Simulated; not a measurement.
# O8Zn2Ag4Ge2, r2SCAN: a self-consistent calculation at fixed positions

Program: an electronic-structure code (development build), plane waves with its own PAW datasets. The cell is strained, with displaced atoms. It was generated, and needn't be a real material.

## Input

Lengths are in Å, energies in eV and positions fractional. Keys for the starting density, mixing and convergence are left out.

```yaml
crystal:
  lattice:
    - [7.279587, -0.112256, 0.006932]
    - [-0.088366, 5.696016, -0.05149]
    - [0.029472, -0.050858, 5.358235]
  atoms:
    - { symbol: O, position: [0.266183, 0.779626, 0.348516] }
    - { symbol: O, position: [0.757821, 0.235693, 0.840188] }
    - { symbol: Zn, position: [0.016899, 0.189268, 0.996026] }
    - { symbol: Zn, position: [0.514971, 0.81162, 0.498441] }
    - { symbol: O, position: [0.727069, 0.63654, 0.43838] }
    - { symbol: O, position: [0.228352, 0.354563, 0.926562] }
    - { symbol: O, position: [0.538102, 0.10465, 0.397287] }
    - { symbol: O, position: [0.040455, 0.89941, 0.885352] }
    - { symbol: Ag, position: [0.747491, 0.693136, 0.004532] }
    - { symbol: Ag, position: [0.251468, 0.298178, 0.50368] }
    - { symbol: Ge, position: [0.266474, 0.69038, 0.995509] }
    - { symbol: Ge, position: [0.755285, 0.315141, 0.505579] }
    - { symbol: O, position: [0.926444, 0.170347, 0.336995] }
    - { symbol: O, position: [0.42605, 0.828989, 0.825124] }
    - { symbol: Ag, position: [0.501936, 0.206285, 0.006387] }
    - { symbol: Ag, position: [0.997327, 0.802448, 0.517234] }
kpoints:
  mp_grid: { grid: [3, 3, 4], shift: [0.0, 0.0, 0.5] }
magnetization:
  spin_polarized: false
scf:
  occupations: { method: fermi_dirac }
  lower_state_search: "off"
hamiltonian:
  pseudopotentials: { kind: paw }
  xc: r2scan
basis:
  ecutwfc: 500
```

## Result

- Free energy: -50214.4761 eV per cell, -3138.4048 eV per atom (its zero depends on the PAW datasets)
- Energy extrapolated to zero smearing: -50214.4550 eV per cell
- Valence electrons: 176
- k-points at the start of the run: 18
- Spin: not polarised

Electrons near each atom are the smooth valence density's integral over a sphere (radii in Å: O 0.95, Zn 1.40, Ag 1.40, Ge 1.40). The spheres may overlap, only waves up to 11 Å⁻¹ are summed, and the values aren't ionic charges.

| Atom | Electrons |
|---|---|
| O 1 | 5.62 |
| O 2 | 5.68 |
| Zn 3 | 12.40 |
| Zn 4 | 12.47 |
| O 5 | 5.69 |
| O 6 | 5.69 |
| O 7 | 5.71 |
| O 8 | 5.71 |
| Ag 9 | 17.81 |
| Ag 10 | 17.85 |
| Ge 11 | 13.85 |
| Ge 12 | 13.89 |
| O 13 | 5.74 |
| O 14 | 5.84 |
| Ag 15 | 18.16 |
| Ag 16 | 18.18 |

Long-wave Fourier components of the smooth valence density, as the integral over the cell of the density times exp(-iG·r), in electrons:

| h k l | d, Å | Re | Im |
|---|---|---|---|
| 1 0 0 | 7.277 | -1.70 | 0.35 |
| 0 1 0 | 5.693 | 6.68 | -0.83 |
| 0 0 1 | 5.357 | -0.98 | 2.98 |
| 1 -1 0 | 4.553 | 3.66 | -7.86 |
| 1 1 0 | 4.418 | -1.13 | 3.98 |
| 1 0 1 | 4.327 | -5.64 | 0.68 |
| 1 0 -1 | 4.302 | -9.69 | -3.46 |
| 0 1 -1 | 3.938 | -0.43 | -1.60 |
| 0 1 1 | 3.866 | -2.61 | -1.52 |
| 2 0 0 | 3.638 | -7.12 | 1.13 |
| 1 -1 1 | 3.501 | 2.03 | 3.32 |
| 1 -1 -1 | 3.438 | 1.80 | 1.30 |
| 1 1 -1 | 3.427 | 4.03 | -0.93 |
| 1 1 1 | 3.391 | 0.92 | 3.53 |

This state isn't known to be the ground state.
